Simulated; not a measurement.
# O6F2Cs6C2, r2SCAN: a self-consistent calculation at fixed positions

Program: an electronic-structure code (development build), plane waves with its own PAW datasets. The cell is a known structure type with other elements put in, at an estimated volume. It was generated, and needn't be a real material.

## Input

Lengths are in Å, energies in eV and positions fractional. Keys for the starting density, mixing and convergence are left out.

```yaml
crystal:
  lattice:
    - [3.981374, 2.298646, 5.8651]
    - [-3.981374, 2.298646, 5.8651]
    - [0.0, -4.597293, 5.8651]
  atoms:
    - { symbol: O, position: [0.9237, 0.75, 0.5763] }
    - { symbol: O, position: [0.5763, 0.9237, 0.75] }
    - { symbol: O, position: [0.75, 0.5763, 0.9237] }
    - { symbol: O, position: [0.0763, 0.25, 0.4237] }
    - { symbol: O, position: [0.4237, 0.0763, 0.25] }
    - { symbol: O, position: [0.25, 0.4237, 0.0763] }
    - { symbol: F, position: [0.0, 0.0, 0.0] }
    - { symbol: F, position: [0.5, 0.5, 0.5] }
    - { symbol: Cs, position: [0.3169, 0.75, 0.1831] }
    - { symbol: Cs, position: [0.1831, 0.3169, 0.75] }
    - { symbol: Cs, position: [0.75, 0.1831, 0.3169] }
    - { symbol: Cs, position: [0.6831, 0.25, 0.8169] }
    - { symbol: Cs, position: [0.8169, 0.6831, 0.25] }
    - { symbol: Cs, position: [0.25, 0.8169, 0.6831] }
    - { symbol: C, position: [0.75, 0.75, 0.75] }
    - { symbol: C, position: [0.25, 0.25, 0.25] }
kpoints:
  mp_grid: { grid: [3, 3, 3], shift: [0.5, 0.5, 0.5] }
magnetization:
  spin_polarized: false
scf:
  occupations: { method: methfessel_paxton, width: 0.0122 }
  lower_state_search: "off"
hamiltonian:
  pseudopotentials: { kind: paw }
  xc: r2scan
basis:
  ecutwfc: 500
```

## Result

- Free energy: -39660.6268 eV per cell, -2478.7892 eV per atom (its zero depends on the PAW datasets)
- Energy extrapolated to zero smearing: -39660.6268 eV per cell
- Valence electrons: 112
- k-points at the start of the run: 6
- Spin: not polarised

Electrons near each atom are the smooth valence density's integral over a sphere (radii in Å: O 0.95, F 0.96, Cs 1.40, C 1.06). The spheres may overlap, only waves up to 11 Å⁻¹ are summed, and the values aren't ionic charges.

| Atom | Electrons |
|---|---|
| O 1 | 5.81 |
| O 2 | 5.81 |
| O 3 | 5.81 |
| O 4 | 5.81 |
| O 5 | 5.81 |
| O 6 | 5.81 |
| F 7 | 6.75 |
| F 8 | 6.75 |
| Cs 9 | 6.73 |
| Cs 10 | 6.73 |
| Cs 11 | 6.73 |
| Cs 12 | 6.73 |
| Cs 13 | 6.73 |
| Cs 14 | 6.73 |
| C 15 | 4.96 |
| C 16 | 4.96 |

Long-wave Fourier components of the smooth valence density, as its integral over the cell times exp(-iG·r), in electrons:

| h k l | d, Å | Re | Im |
|---|---|---|---|
| 0 1 1 | 5.427 | -4.25 | 0.00 |
| 1 0 1 | 5.427 | -4.25 | 0.00 |
| 1 1 0 | 5.427 | -4.25 | 0.00 |
| 0 1 -1 | 3.981 | 10.3 | 0.00 |
| 1 0 -1 | 3.981 | 10.3 | 0.00 |
| 1 -1 0 | 3.981 | 10.3 | 0.00 |
| 1 1 2 | 3.709 | 29.7 | 0.00 |
| 1 2 1 | 3.709 | 29.7 | 0.00 |
| 2 1 1 | 3.709 | 29.7 | 0.00 |
| 0 2 1 | 3.294 | -2.00 | 0.00 |
| 0 1 2 | 3.294 | 2.00 | 0.00 |
| 1 2 0 | 3.294 | 2.00 | 0.00 |
| 2 0 1 | 3.294 | 2.00 | 0.00 |
| 1 0 2 | 3.294 | -2.00 | 0.00 |

This state isn't known to be the ground state.
